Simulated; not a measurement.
# HgSn2K4, a composed functional: a self-consistent calculation at fixed positions

Program: an electronic-structure code (development build), plane waves with its own PAW datasets. The cell is a known structure type with other elements put in, then strained and with its atoms displaced. It was generated, and needn't be a real material.

## Input

Lengths are in Å, energies in eV and positions fractional. Keys for the starting density, mixing and convergence are left out.

```yaml
crystal:
  lattice:
    - [2.960075, 5.152566, 0.053772]
    - [-3.060585, 5.210595, -0.045349]
    - [-2.868295, 1.763996, 9.669657]
  atoms:
    - { symbol: Hg, position: [0.988104, 0.011615, 0.998439] }
    - { symbol: Sn, position: [0.075699, 0.814803, 0.253438] }
    - { symbol: Sn, position: [0.919727, 0.189977, 0.725984] }
    - { symbol: K, position: [0.392081, 0.257183, 0.182498] }
    - { symbol: K, position: [0.622624, 0.774471, 0.827752] }
    - { symbol: K, position: [0.21159, 0.591535, 0.623759] }
    - { symbol: K, position: [0.853832, 0.37963, 0.380941] }
kpoints:
  mp_grid: { grid: [4, 4, 2], shift: [0.5, 0.5, 0.0] }
magnetization:
  spin_polarized: false
scf:
  occupations: { method: fermi_dirac }
  lower_state_search: "off"
hamiltonian:
  pseudopotentials: { kind: paw }
  xc: { exchange: { rpw86: 0.55, rpbe: 0.45 }, correlation: pbe }
basis:
  ecutwfc: 420
```

## Result

- Free energy: -32173.6255 eV per cell, -4596.2322 eV per atom (its zero depends on the PAW datasets)
- Energy extrapolated to zero smearing: -32173.5514 eV per cell
- Valence electrons: 84
- k-points at the start of the run: 16
- Spin: not polarised

Electrons near each atom are the smooth valence density's integral over a sphere (radii in Å: Hg 1.40, Sn 1.40, K 1.40). The spheres may overlap, only waves up to 11 Å⁻¹ are summed, and the values aren't ionic charges.

| Atom | Electrons |
|---|---|
| Hg 1 | 18.73 |
| Sn 2 | 12.36 |
| Sn 3 | 12.28 |
| K 4 | 7.84 |
| K 5 | 7.83 |
| K 6 | 7.84 |
| K 7 | 7.85 |

Long-wave Fourier components of the smooth valence density, as its integral over the cell times exp(-iG·r), in electrons:

| h k l | d, Å | Re | Im |
|---|---|---|---|
| 0 0 1 | 9.714 | 12.1 | -0.01 |
| 0 1 1 | 5.140 | 27.1 | 1.70 |
| 1 0 0 | 5.107 | 32.5 | 0.81 |
| 1 1 0 | 5.099 | 27.8 | 1.09 |
| 0 1 0 | 4.981 | 15.2 | -2.39 |
| 1 1 1 | 4.885 | 22.4 | 1.68 |
| 0 0 2 | 4.857 | -13.2 | -2.02 |
| 1 0 -1 | 4.820 | 16.2 | 3.01 |
| 1 0 1 | 4.270 | -3.83 | 0.47 |
| 1 1 -1 | 4.218 | -4.55 | 1.52 |
| 0 1 2 | 4.204 | 1.44 | 0.05 |
| 0 1 -1 | 3.954 | 19.5 | 0.78 |
| 1 1 2 | 3.876 | 21.5 | -6.11 |
| 1 0 -2 | 3.809 | 19.0 | 1.22 |

This state isn't known to be the ground state.
